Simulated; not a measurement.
# Sb2Co2F4O4, r2SCAN: a self-consistent calculation at fixed positions

Program: an electronic-structure code (development build), plane waves with its own PAW datasets. The cell is a known structure type with other elements put in, at an estimated volume. It was generated, and needn't be a real material.

## Input

Lengths are in Å, energies in eV and positions fractional. Keys for the starting density, mixing and convergence are left out.

```yaml
crystal:
  lattice:
    - [0.0, 5.015187, 0.0]
    - [6.022117, -2.507594, 0.0]
    - [1.335533, 0.0, -5.39787]
  atoms:
    - { symbol: Sb, position: [0.18497, 0.0, 0.75] }
    - { symbol: Sb, position: [0.81503, 0.0, 0.25] }
    - { symbol: Co, position: [0.5, 0.5, 0.0] }
    - { symbol: Co, position: [0.0, 0.5, 0.5] }
    - { symbol: F, position: [0.7438, 0.3928, 0.8171] }
    - { symbol: F, position: [0.351, 0.6072, 0.6829] }
    - { symbol: F, position: [0.2562, 0.6072, 0.1829] }
    - { symbol: F, position: [0.649, 0.3928, 0.3171] }
    - { symbol: O, position: [0.1858, 0.1958, 0.0325] }
    - { symbol: O, position: [0.99, 0.8042, 0.4675] }
    - { symbol: O, position: [0.8142, 0.8042, 0.9675] }
    - { symbol: O, position: [0.01, 0.1958, 0.5325] }
kpoints:
  mp_grid: { grid: [4, 3, 4], shift: [0.5, 0.5, 0.5] }
magnetization:
  spin_polarized: false
scf:
  occupations: { method: fermi_dirac }
  lower_state_search: "off"
hamiltonian:
  pseudopotentials: { kind: paw }
  xc: r2scan
basis:
  ecutwfc: 500
```

## Result

- Free energy: -28772.1949 eV per cell, -2397.6829 eV per atom (its zero depends on the PAW datasets)
- Energy extrapolated to zero smearing: -28772.1360 eV per cell
- Valence electrons: 116
- k-points at the start of the run: 24
- Spin: not polarised

Electrons near each atom are the smooth valence density's integral over a sphere (radii in Å: Sb 1.40, Co 1.39, F 0.96, O 0.95). The spheres may overlap, only waves up to 11 Å⁻¹ are summed, and the values aren't ionic charges.

| Atom | Electrons |
|---|---|
| Sb 1 | 13.13 |
| Sb 2 | 13.13 |
| Co 3 | 16.76 |
| Co 4 | 16.76 |
| F 5 | 6.69 |
| F 6 | 6.69 |
| F 7 | 6.69 |
| F 8 | 6.69 |
| O 9 | 5.71 |
| O 10 | 5.71 |
| O 11 | 5.71 |
| O 12 | 5.71 |

Long-wave Fourier components of the smooth valence density, as its integral over the cell times exp(-iG·r), in electrons:

| h k l | d, Å | Re | Im |
|---|---|---|---|
| 0 1 0 | 5.846 | -18.7 | 0.00 |
| 1 0 0 | 4.609 | 15.8 | 0.00 |
| 1 -1 0 | 4.609 | 15.8 | 0.00 |
| 1 0 1 | 3.682 | -15.5 | 0.00 |
| 1 -1 -1 | 3.682 | 15.5 | 0.00 |
| 1 0 -1 | 3.352 | -42.6 | 0.00 |
| 1 -1 1 | 3.352 | 42.6 | 0.00 |
| 1 1 0 | 3.077 | 20.5 | 0.00 |
| 1 -2 0 | 3.077 | 20.5 | 0.00 |
| 0 2 0 | 2.923 | 32.6 | 0.00 |
| 1 1 1 | 2.922 | 35.4 | 0.00 |
| 1 -2 -1 | 2.922 | -35.4 | 0.00 |
| 0 1 2 | 2.711 | -20.5 | 0.00 |
| 0 0 2 | 2.699 | 8.89 | 0.00 |

This state isn't known to be the ground state.
